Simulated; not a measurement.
# Cl2SnCu, PBE0: a self-consistent calculation at fixed positions

Program: an electronic-structure code (development build), plane waves with its own PAW datasets. The cell is a known structure type with other elements put in, then strained and with its atoms displaced. It was generated, and needn't be a real material.

## Input

Lengths are in Å, energies in eV and positions fractional. Keys for the starting density, mixing and convergence are left out.

```yaml
crystal:
  lattice:
    - [-0.026331, 3.412187, 3.472707]
    - [3.485777, 0.003232, 3.443144]
    - [3.472593, 3.369439, 0.016417]
  atoms:
    - { symbol: Cl, position: [0.208901, 0.292691, 0.294086] }
    - { symbol: Cl, position: [0.835836, 0.760059, 0.625689] }
    - { symbol: Sn, position: [0.474101, 0.506288, 0.533278] }
    - { symbol: Cu, position: [0.01071, 0.047056, 0.972046], spin: 1.0 }
kpoints:
  mp_grid: { grid: [3, 3, 3], shift: [0, 0, 0] }
magnetization:
  spin_polarized: true
scf:
  occupations: { method: fermi_dirac, width: 0.0275 }
hamiltonian:
  pseudopotentials: { kind: paw }
  xc: pbe0
basis:
  ecutwfc: 420
```

## Result

The hybrid ran on the mesh above. Its free energy and density were then corrected to a 5×5×5 mesh, by adding the change that a PBE run showed between the two meshes.

- Free energy: -14812.3112 eV per cell, -3703.0778 eV per atom (its zero depends on the PAW datasets)
- Valence electrons: 47
- k-points at the start of the run: 14
- Spin: collinear, with every site's spin moment under 0.01 μB

Electrons near each atom are the smooth valence density's integral over a sphere (radii in Å: Cl 1.28, Sn 1.40, Cu 1.40). The spheres may overlap, only waves up to 11 Å⁻¹ are summed, and the values aren't ionic charges.

| Atom | Electrons |
|---|---|
| Cl 1 | 6.23 |
| Cl 2 | 6.26 |
| Sn 3 | 11.99 |
| Cu 4 | 18.11 |

Long-wave Fourier components of the smooth valence density, as its integral over the cell times exp(-iG·r), in electrons:

| h k l | d, Å | Re | Im |
|---|---|---|---|
| 1 0 0 | 4.014 | 10.0 | -3.20 |
| 1 1 1 | 3.973 | 8.22 | -2.27 |
| 0 1 0 | 3.968 | 4.68 | -4.18 |
| 0 0 1 | 3.947 | 1.71 | 3.65 |
| 0 1 1 | 3.492 | 17.4 | -4.64 |
| 1 1 0 | 3.450 | 15.8 | -2.02 |
| 1 0 1 | 3.389 | 16.1 | 0.35 |
| 1 0 -1 | 2.459 | 21.8 | -1.95 |
| 1 2 1 | 2.450 | 22.9 | -8.01 |
| 1 -1 0 | 2.446 | 23.7 | 4.40 |
| 2 1 1 | 2.434 | 24.1 | -3.78 |
| 1 1 2 | 2.418 | 22.8 | -1.39 |
| 0 1 -1 | 2.401 | 22.0 | -6.59 |
| 1 -1 -1 | 2.109 | 4.05 | -0.97 |

This state isn't known to be the ground state.
